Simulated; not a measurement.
# Co4Al8Ir2V2, PBE: a self-consistent calculation at fixed positions

Program: an electronic-structure code (development build), plane waves with its own PAW datasets. The cell is a stack of two films. It was generated, and needn't be a real material.

## Input

Lengths are in Å, energies in eV and positions fractional. Keys for the starting density, mixing and convergence are left out.

```yaml
crystal:
  lattice:
    - [5.501991, 0.025437, -0.068339]
    - [-2.329387, 4.843228, 0.061363]
    - [-0.105005, 0.055275, 8.642151]
  atoms:
    - { symbol: Co, position: [0.253704, 0.903051, 0.500525] }
    - { symbol: Co, position: [0.143114, 0.369994, 0.151631] }
    - { symbol: Co, position: [0.631998, 0.363995, 0.53497] }
    - { symbol: Co, position: [0.721771, 0.87323, 0.175677] }
    - { symbol: Al, position: [0.077626, 0.917718, 0.085363] }
    - { symbol: Al, position: [0.298369, 0.324022, 0.407366] }
    - { symbol: Al, position: [0.7587, 0.291036, 0.250288] }
    - { symbol: Al, position: [0.635796, 0.993098, 0.575727] }
    - { symbol: Al, position: [0.271614, 0.768402, 0.233441] }
    - { symbol: Al, position: [0.033722, 0.470737, 0.608613] }
    - { symbol: Al, position: [0.528765, 0.498887, 0.068568] }
    - { symbol: Al, position: [0.792283, 0.791695, 0.429557] }
    - { symbol: Ir, position: [0.643361, 0.317624, 0.843136] }
    - { symbol: V, position: [0.138354, 0.376762, 0.873238] }
    - { symbol: V, position: [0.593495, 0.832029, 0.825993] }
    - { symbol: Ir, position: [0.089563, 0.811539, 0.865908] }
kpoints:
  mp_grid: { grid: [4, 4, 2], shift: [0.0, 0.5, 0.5] }
magnetization:
  spin_polarized: false
scf:
  occupations: { method: fermi_dirac }
  lower_state_search: "off"
hamiltonian:
  pseudopotentials: { kind: paw }
  xc: pbe
basis:
  ecutwfc: 420
```

## Result

- Free energy: -54487.0238 eV per cell, -3405.4390 eV per atom (its zero depends on the PAW datasets)
- Energy extrapolated to zero smearing: -54486.7891 eV per cell
- Valence electrons: 152
- k-points at the start of the run: 16
- Spin: not polarised

Electrons near each atom are the smooth valence density's integral over a sphere (radii in Å: Co 1.39, Al 1.40, Ir 1.40, V 1.40). The spheres may overlap, only waves up to 11 Å⁻¹ are summed, and the values aren't ionic charges.

| Atom | Electrons |
|---|---|
| Co 1 | 17.09 |
| Co 2 | 17.48 |
| Co 3 | 17.48 |
| Co 4 | 17.35 |
| Al 5 | 3.84 |
| Al 6 | 2.64 |
| Al 7 | 2.40 |
| Al 8 | 3.39 |
| Al 9 | 2.86 |
| Al 10 | 2.64 |
| Al 11 | 3.20 |
| Al 12 | 2.64 |
| Ir 13 | 16.00 |
| V 14 | 12.38 |
| V 15 | 12.23 |
| Ir 16 | 16.21 |

Long-wave Fourier components of the smooth valence density, as its integral over the cell times exp(-iG·r), in electrons:

| h k l | d, Å | Re | Im |
|---|---|---|---|
| 0 0 1 | 8.640 | 14.2 | 13.3 |
| 1 0 0 | 4.969 | -2.59 | 0.72 |
| 0 1 0 | 4.854 | -0.86 | -0.07 |
| 1 -1 0 | 4.595 | -6.68 | -3.93 |
| 1 0 -1 | 4.338 | 19.6 | 8.81 |
| 0 0 2 | 4.320 | 3.13 | 8.85 |
| 1 0 1 | 4.277 | 15.1 | -7.41 |
| 0 1 1 | 4.256 | -4.95 | -2.16 |
| 0 1 -1 | 4.208 | -8.02 | 6.63 |
| 1 -1 -1 | 4.104 | -14.1 | 49.3 |
| 1 -1 1 | 4.011 | 38.4 | 18.1 |
| 1 0 -2 | 3.287 | -9.81 | -13.8 |
| 0 1 2 | 3.248 | -6.65 | -3.40 |
| 1 0 2 | 3.234 | 1.15 | -13.4 |

This state isn't known to be the ground state.
